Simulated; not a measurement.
# Br3NLi6, r2SCAN: a self-consistent calculation at fixed positions

Program: an electronic-structure code (development build), plane waves with its own PAW datasets. The cell is strained, with displaced atoms. It was generated, and needn't be a real material.

## Input

Lengths are in Å, energies in eV and positions fractional. Keys for the starting density, mixing and convergence are left out.

```yaml
crystal:
  lattice:
    - [0.014307, 4.585528, 4.510302]
    - [4.483367, 0.141766, 4.382844]
    - [4.519228, 4.49393, 0.105905]
  atoms:
    - { symbol: Br, position: [0.013215, 0.982239, 0.019253] }
    - { symbol: Br, position: [0.722496, 0.75464, 0.748476] }
    - { symbol: Br, position: [0.237757, 0.238715, 0.254339] }
    - { symbol: "N", position: [0.531039, 0.481132, 0.48506] }
    - { symbol: Li, position: [0.324799, 0.688978, 0.304345] }
    - { symbol: Li, position: [0.339698, 0.68781, 0.678205] }
    - { symbol: Li, position: [0.707598, 0.318103, 0.671314] }
    - { symbol: Li, position: [0.723004, 0.308396, 0.310146] }
    - { symbol: Li, position: [0.350763, 0.293155, 0.70452] }
    - { symbol: Li, position: [0.692415, 0.706981, 0.288353] }
kpoints:
  mp_grid: { grid: [4, 4, 4], shift: [0.0, 0.5, 0.5] }
magnetization:
  spin_polarized: false
scf:
  occupations: { method: fermi_dirac }
  lower_state_search: "off"
hamiltonian:
  pseudopotentials: { kind: paw }
  xc: r2scan
basis:
  ecutwfc: 500
```

## Result

- Free energy: -10003.9601 eV per cell, -1000.3960 eV per atom (its zero depends on the PAW datasets)
- Energy extrapolated to zero smearing: -10003.9601 eV per cell
- Valence electrons: 44
- k-points at the start of the run: 32
- Spin: not polarised

Electrons near each atom are the smooth valence density's integral over a sphere (radii in Å: Br 1.40, N 1.02, Li 1.40). The spheres may overlap, only waves up to 11 Å⁻¹ are summed, and the values aren't ionic charges.

| Atom | Electrons |
|---|---|
| Br 1 | 6.15 |
| Br 2 | 6.09 |
| Br 3 | 6.09 |
| N 4 | 5.25 |
| Li 5 | 3.41 |
| Li 6 | 3.22 |
| Li 7 | 3.75 |
| Li 8 | 4.00 |
| Li 9 | 3.76 |
| Li 10 | 3.53 |

Long-wave Fourier components of the smooth valence density, as its integral over the cell times exp(-iG·r), in electrons:

| h k l | d, Å | Re | Im |
|---|---|---|---|
| 1 1 1 | 5.241 | -5.40 | 0.04 |
| 1 0 0 | 5.219 | -5.65 | 1.28 |
| 0 0 1 | 5.075 | -4.89 | -1.37 |
| 0 1 0 | 5.021 | -3.98 | 0.03 |
| 0 1 1 | 4.494 | 5.62 | 1.05 |
| 1 0 1 | 4.464 | 5.48 | -3.71 |
| 1 1 0 | 4.389 | 5.67 | -2.55 |
| 2 1 1 | 3.216 | 12.5 | 0.04 |
| 1 1 2 | 3.185 | 12.2 | 0.45 |
| 1 -1 0 | 3.149 | 11.5 | -0.93 |
| 1 0 -1 | 3.148 | 11.8 | 0.21 |
| 1 2 1 | 3.132 | 11.8 | 1.99 |
| 0 1 -1 | 3.050 | 10.8 | 1.22 |
| 2 1 2 | 2.737 | -2.20 | 0.34 |

This state isn't known to be the ground state.
